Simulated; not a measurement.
# INiTe3, PBE: a self-consistent calculation at fixed positions

Program: an electronic-structure code (development build), plane waves with its own PAW datasets. The cell is a known structure type with other elements put in, at an estimated volume. It was generated, and needn't be a real material.

## Input

Lengths are in Å, energies in eV and positions fractional. Keys for the starting density, mixing and convergence are left out.

```yaml
crystal:
  lattice:
    - [4.908109, 0.0, 0.0]
    - [0.0, 4.908109, 0.0]
    - [0.0, 0.0, 4.908109]
  atoms:
    - { symbol: I, position: [0.0, 0.0, 0.0] }
    - { symbol: Ni, position: [0.5, 0.5, 0.5] }
    - { symbol: Te, position: [0.5, 0.5, 0.0] }
    - { symbol: Te, position: [0.0, 0.5, 0.5] }
    - { symbol: Te, position: [0.5, 0.0, 0.5] }
kpoints:
  mp_grid: { grid: [4, 4, 4], shift: [0.0, 0.0, 0.0] }
magnetization:
  spin_polarized: false
scf:
  occupations: { method: gaussian, width: 0.0894 }
  lower_state_search: "off"
hamiltonian:
  pseudopotentials: { kind: paw }
  xc: pbe
basis:
  ecutwfc: 420
```

## Result

- Free energy: -34290.5474 eV per cell, -6858.1095 eV per atom (its zero depends on the PAW datasets)
- Energy extrapolated to zero smearing: -34290.5319 eV per cell
- Valence electrons: 83
- k-points at the start of the run: 10
- Spin: not polarised

Electrons near each atom are the smooth valence density's integral over a sphere (radii in Å: I 1.40, Ni 1.38, Te 1.40). The spheres may overlap, only waves up to 11 Å⁻¹ are summed, and the values aren't ionic charges.

| Atom | Electrons |
|---|---|
| I 1 | 14.98 |
| Ni 2 | 18.24 |
| Te 3 | 14.13 |
| Te 4 | 14.13 |
| Te 5 | 14.13 |

Long-wave Fourier components of the smooth valence density, as its integral over the cell times exp(-iG·r), in electrons:

| h k l | d, Å | Re | Im |
|---|---|---|---|
| 0 0 1 | 4.908 | -15.1 | 0.00 |
| 0 1 0 | 4.908 | -15.1 | 0.00 |
| 1 0 0 | 4.908 | -15.1 | 0.00 |
| 0 1 1 | 3.471 | 15.3 | 0.00 |
| 0 1 -1 | 3.471 | 15.3 | 0.00 |
| 1 0 1 | 3.471 | 15.3 | 0.00 |
| 1 0 -1 | 3.471 | 15.3 | 0.00 |
| 1 1 0 | 3.471 | 15.3 | 0.00 |
| 1 -1 0 | 3.471 | 15.3 | 0.00 |
| 1 1 1 | 2.834 | 22.9 | 0.00 |
| 1 1 -1 | 2.834 | 22.9 | 0.00 |
| 1 -1 1 | 2.834 | 22.9 | 0.00 |
| 1 -1 -1 | 2.834 | 22.9 | 0.00 |
| 0 0 2 | 2.454 | 43.5 | 0.00 |

This state isn't known to be the ground state.
